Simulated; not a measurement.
# Ni4Zr2, r2SCAN: a self-consistent calculation at fixed positions

Program: an electronic-structure code (development build), plane waves with its own PAW datasets. The cell is a known structure type with other elements put in, at an estimated volume. It was generated, and needn't be a real material.

## Input

Lengths are in Å, energies in eV and positions fractional. Keys for the starting density, mixing and convergence are left out.

```yaml
crystal:
  lattice:
    - [0.0, 3.370925, 3.370925]
    - [3.370925, 0.0, 3.370925]
    - [3.370925, 3.370925, 0.0]
  atoms:
    - { symbol: Ni, position: [0.625, 0.625, 0.625] }
    - { symbol: Ni, position: [0.125, 0.625, 0.625] }
    - { symbol: Ni, position: [0.625, 0.625, 0.125] }
    - { symbol: Ni, position: [0.625, 0.125, 0.625] }
    - { symbol: Zr, position: [0.0, 0.0, 0.0] }
    - { symbol: Zr, position: [0.25, 0.25, 0.25] }
kpoints:
  mp_grid: { grid: [5, 5, 5], shift: [0.0, 0.0, 0.0] }
magnetization:
  spin_polarized: false
scf:
  occupations: { method: fermi_dirac }
  lower_state_search: "off"
hamiltonian:
  pseudopotentials: { kind: paw }
  xc: r2scan
basis:
  ecutwfc: 500
```

## Result

- Free energy: -31773.3935 eV per cell, -5295.5656 eV per atom (its zero depends on the PAW datasets)
- Energy extrapolated to zero smearing: -31773.3119 eV per cell
- Valence electrons: 96
- k-points at the start of the run: 10
- Spin: not polarised

Electrons near each atom are the smooth valence density's integral over a sphere (radii in Å: Ni 1.38, Zr 1.40). The spheres may overlap, only waves up to 11 Å⁻¹ are summed, and the values aren't ionic charges.

| Atom | Electrons |
|---|---|
| Ni 1 | 18.15 |
| Ni 2 | 18.15 |
| Ni 3 | 18.15 |
| Ni 4 | 18.15 |
| Zr 5 | 10.30 |
| Zr 6 | 10.30 |

Long-wave Fourier components of the smooth valence density, as its integral over the cell times exp(-iG·r), in electrons:

| h k l | d, Å | Re | Im |
|---|---|---|---|
| 0 0 1 | 3.892 | -13.8 | 13.8 |
| 0 1 0 | 3.892 | -13.8 | 13.8 |
| 1 0 0 | 3.892 | -13.8 | 13.8 |
| 1 1 1 | 3.892 | -13.8 | -13.8 |
| 0 1 -1 | 2.384 | 8.53 | 0.00 |
| 1 0 -1 | 2.384 | 8.53 | 0.00 |
| 1 1 2 | 2.384 | 8.53 | 0.00 |
| 1 -1 0 | 2.384 | 8.53 | 0.00 |
| 1 2 1 | 2.384 | 8.53 | 0.00 |
| 2 1 1 | 2.384 | 8.53 | 0.00 |
| 0 1 2 | 2.033 | 18.2 | 18.2 |
| 0 2 1 | 2.033 | 18.2 | 18.2 |
| 1 0 2 | 2.033 | 18.2 | 18.2 |
| 1 1 -1 | 2.033 | 18.2 | -18.2 |

This state isn't known to be the ground state.
